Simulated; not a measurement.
# ZrTe4Ag2Mg2, r2SCAN0: a self-consistent calculation at fixed positions

Program: an electronic-structure code (development build), plane waves with its own PAW datasets. The cell is a known structure type with other elements put in, at an estimated volume. It was generated, and needn't be a real material.

## Input

Lengths are in Å, energies in eV and positions fractional. Keys for the starting density, mixing and convergence are left out.

```yaml
crystal:
  lattice:
    - [5.973162, 0.0, 0.0]
    - [2.986581, -6.958899, 0.0]
    - [0.0, 0.0, -5.98234]
  atoms:
    - { symbol: Zr, position: [0.0, 0.0, 0.0] }
    - { symbol: Te, position: [0.13618, 0.21242, 0.24098] }
    - { symbol: Te, position: [0.86382, 0.78758, 0.24098] }
    - { symbol: Te, position: [0.3486, 0.78758, 0.75902] }
    - { symbol: Te, position: [0.6514, 0.21242, 0.75902] }
    - { symbol: Ag, position: [0.0, 0.0, 0.5] }
    - { symbol: Ag, position: [0.5, 0.0, 0.0] }
    - { symbol: Mg, position: [0.5, 0.5, 0.2603] }
    - { symbol: Mg, position: [0.0, 0.5, 0.7397] }
kpoints:
  mp_grid: { grid: [2, 2, 2], shift: [0, 0, 0] }
magnetization:
  spin_polarized: false
scf:
  occupations: { method: fermi_dirac }
hamiltonian:
  pseudopotentials: { kind: paw }
  xc: r2scan0
basis:
  ecutwfc: 500
```

## Result

The hybrid ran on the mesh above. Its free energy and density were then corrected to a 4×3×3 mesh, by adding the change that an r2SCAN run showed between the two meshes.

- Free energy: -51232.6900 eV per cell, -5692.5211 eV per atom (its zero depends on the PAW datasets)
- Valence electrons: 134
- k-points at the start of the run: 6
- Spin: not polarised

Electrons near each atom are the smooth valence density's integral over a sphere (radii in Å: Zr 1.40, Te 1.40, Ag 1.40, Mg 1.40). The spheres may overlap, only waves up to 11 Å⁻¹ are summed, and the values aren't ionic charges.

| Atom | Electrons |
|---|---|
| Zr 1 | 10.60 |
| Te 2 | 14.38 |
| Te 3 | 14.38 |
| Te 4 | 14.38 |
| Te 5 | 14.38 |
| Ag 6 | 18.46 |
| Ag 7 | 18.48 |
| Mg 8 | 8.54 |
| Mg 9 | 8.54 |

Long-wave Fourier components of the smooth valence density, as its integral over the cell times exp(-iG·r), in electrons:

| h k l | d, Å | Re | Im |
|---|---|---|---|
| 0 1 0 | 6.959 | 40.5 | 0.00 |
| 0 0 1 | 5.982 | 11.7 | 0.00 |
| 1 0 0 | 5.489 | 11.4 | 0.00 |
| 1 1 0 | 5.489 | 11.4 | 0.00 |
| 0 1 1 | 4.537 | 10.2 | 0.00 |
| 0 1 -1 | 4.537 | 10.2 | 0.00 |
| 1 0 1 | 4.045 | -21.9 | -13.2 |
| 1 0 -1 | 4.045 | -21.9 | 13.2 |
| 1 1 1 | 4.045 | -21.9 | 13.2 |
| 1 1 -1 | 4.045 | -21.9 | -13.2 |
| 1 2 0 | 3.664 | 6.31 | 0.00 |
| 1 -1 0 | 3.664 | 6.31 | 0.00 |
| 0 2 0 | 3.479 | 11.8 | 0.00 |
| 1 2 1 | 3.124 | -19.9 | 49.5 |

This state isn't known to be the ground state.
